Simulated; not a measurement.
# Ba2H2Br2, PBE: a self-consistent calculation at fixed positions

Program: an electronic-structure code (development build), plane waves with its own PAW datasets. The cell is a slab in vacuum. It was generated, and needn't be a real material.

## Input

Lengths are in Å, energies in eV and positions fractional. Keys for the starting density, mixing and convergence are left out.

```yaml
crystal:
  lattice:
    - [4.747022, 0.0, 0.0]
    - [0.018128, -4.723477, 0.0]
    - [0.0, 0.0, 23.32150664]
  atoms:
    - { symbol: Ba, position: [0.490183, 0.985849, 0.48173907] }
    - { symbol: Ba, position: [0.0151, 0.575009, 0.36447045] }
    - { symbol: H, position: [0.990929, 0.952961, 0.4210738] }
    - { symbol: H, position: [0.498919, 0.455907, 0.41447435] }
    - { symbol: Br, position: [0.503366, 0.025243, 0.63552955] }
    - { symbol: Br, position: [0.951406, 0.515093, 0.52963258] }
kpoints:
  mp_grid: { grid: [4, 4, 1], shift: [0.5, 0.5, 0.0] }
magnetization:
  spin_polarized: false
scf:
  occupations: { method: fermi_dirac }
  lower_state_search: "off"
hamiltonian:
  pseudopotentials: { kind: paw }
  xc: pbe
efield:
  axis: 3
  dipole_correction: true
  amplitude: -0.295
basis:
  ecutwfc: 420
```

## Result

- Free energy: -17501.3983 eV per cell, -2916.8997 eV per atom (its zero depends on the PAW datasets)
- Energy extrapolated to zero smearing: -17501.2913 eV per cell
- Valence electrons: 36
- k-points at the start of the run: 8
- Spin: not polarised

Electrons near each atom are the smooth valence density's integral over a sphere (radii in Å: Ba 1.40, H 0.66, Br 1.40). The spheres may overlap, only waves up to 11 Å⁻¹ are summed, and the values aren't ionic charges.

| Atom | Electrons |
|---|---|
| Ba 1 | 7.30 |
| Ba 2 | 7.35 |
| H 3 | 0.66 |
| H 4 | 0.62 |
| Br 5 | 5.85 |
| Br 6 | 6.01 |

Long-wave Fourier components of the smooth valence density, as the integral over the cell of the density times exp(-iG·r), in electrons:

| h k l | d, Å | Re | Im |
|---|---|---|---|
| 0 0 1 | 23.322 | -29.2 | -2.77 |
| 0 0 2 | 11.661 | 14.0 | 3.69 |
| 0 0 3 | 7.774 | -1.03 | -2.69 |
| 0 0 4 | 5.830 | -2.82 | 0.92 |
| 1 0 0 | 4.747 | -0.21 | 0.73 |
| 0 1 0 | 4.723 | 0.55 | 2.95 |
| 0 0 5 | 4.664 | -1.36 | 0.57 |
| 1 0 1 | 4.652 | -0.22 | -7.36 |
| 1 0 -1 | 4.652 | 1.34 | 5.65 |
| 0 1 1 | 4.630 | 1.78 | 3.75 |
| 0 1 -1 | 4.630 | -3.28 | -8.28 |
| 1 0 2 | 4.397 | -0.17 | 8.35 |
| 1 0 -2 | 4.397 | -2.51 | -6.18 |
| 0 1 2 | 4.378 | -1.97 | -5.90 |

This state isn't known to be the ground state.
